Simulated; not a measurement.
# Rh4O8Mg2, PBE: a self-consistent calculation at fixed positions

Program: an electronic-structure code (development build), plane waves with its own PAW datasets. The cell is strained, with displaced atoms. It was generated, and needn't be a real material.

## Input

Lengths are in Å, energies in eV and positions fractional. Keys for the starting density, mixing and convergence are left out.

```yaml
crystal:
  lattice:
    - [-0.014419, 4.358918, 4.313884]
    - [4.261732, 0.062107, 4.237357]
    - [4.307225, 4.327884, 0.016615]
  atoms:
    - { symbol: Rh, position: [0.589571, 0.658071, 0.612111] }
    - { symbol: Rh, position: [0.145543, 0.6484, 0.606186] }
    - { symbol: Rh, position: [0.648521, 0.618144, 0.10845] }
    - { symbol: Rh, position: [0.617052, 0.104096, 0.611035] }
    - { symbol: O, position: [0.379235, 0.419411, 0.394617] }
    - { symbol: O, position: [0.453008, 0.855352, 0.825511] }
    - { symbol: O, position: [0.360719, 0.399213, 0.830675] }
    - { symbol: O, position: [0.882993, 0.379353, 0.88172] }
    - { symbol: O, position: [0.888955, 0.411198, 0.331058] }
    - { symbol: O, position: [0.910845, 0.865653, 0.839235] }
    - { symbol: O, position: [0.413237, 0.843502, 0.373342] }
    - { symbol: O, position: [0.84823, 0.87408, 0.394831] }
    - { symbol: Mg, position: [0.010346, 0.977481, 0.993256] }
    - { symbol: Mg, position: [0.271375, 0.231892, 0.255625] }
kpoints:
  mp_grid: { grid: [4, 4, 4], shift: [0.5, 0.0, 0.5] }
magnetization:
  spin_polarized: false
scf:
  occupations: { method: fermi_dirac, width: 0.0292 }
  lower_state_search: "off"
hamiltonian:
  pseudopotentials: { kind: paw }
  xc: pbe
basis:
  ecutwfc: 420
```

## Result

- Free energy: -33991.6683 eV per cell, -2427.9763 eV per atom (its zero depends on the PAW datasets)
- Energy extrapolated to zero smearing: -33991.6683 eV per cell
- Valence electrons: 136
- k-points at the start of the run: 32
- Spin: not polarised

Electrons near each atom are the smooth valence density's integral over a sphere (radii in Å: Rh 1.40, O 0.95, Mg 1.40). The spheres may overlap, only waves up to 11 Å⁻¹ are summed, and the values aren't ionic charges.

| Atom | Electrons |
|---|---|
| Rh 1 | 17.15 |
| Rh 2 | 17.05 |
| Rh 3 | 16.64 |
| Rh 4 | 16.96 |
| O 5 | 5.76 |
| O 6 | 5.94 |
| O 7 | 5.71 |
| O 8 | 5.63 |
| O 9 | 5.65 |
| O 10 | 5.75 |
| O 11 | 5.86 |
| O 12 | 5.74 |
| Mg 13 | 9.79 |
| Mg 14 | 9.58 |

Long-wave Fourier components of the smooth valence density, as its integral over the cell times exp(-iG·r), in electrons:

| h k l | d, Å | Re | Im |
|---|---|---|---|
| 1 0 0 | 5.001 | -15.9 | 10.5 |
| 1 1 1 | 4.978 | -13.7 | -12.6 |
| 0 0 1 | 4.953 | -16.4 | 12.4 |
| 0 1 0 | 4.883 | -9.85 | 20.8 |
| 1 0 1 | 4.311 | 11.3 | 2.16 |
| 0 1 1 | 4.291 | -8.06 | -0.38 |
| 1 1 0 | 4.266 | -2.23 | 0.35 |
| 2 1 1 | 3.066 | 15.1 | 6.66 |
| 1 1 2 | 3.053 | 14.6 | 1.51 |
| 1 0 -1 | 3.047 | 16.1 | 6.72 |
| 1 -1 0 | 3.030 | 13.3 | 5.64 |
| 1 2 1 | 3.004 | 15.2 | -1.51 |
| 0 1 -1 | 3.000 | 13.0 | -7.97 |
| 2 1 2 | 2.614 | 15.4 | -20.6 |

This state isn't known to be the ground state.
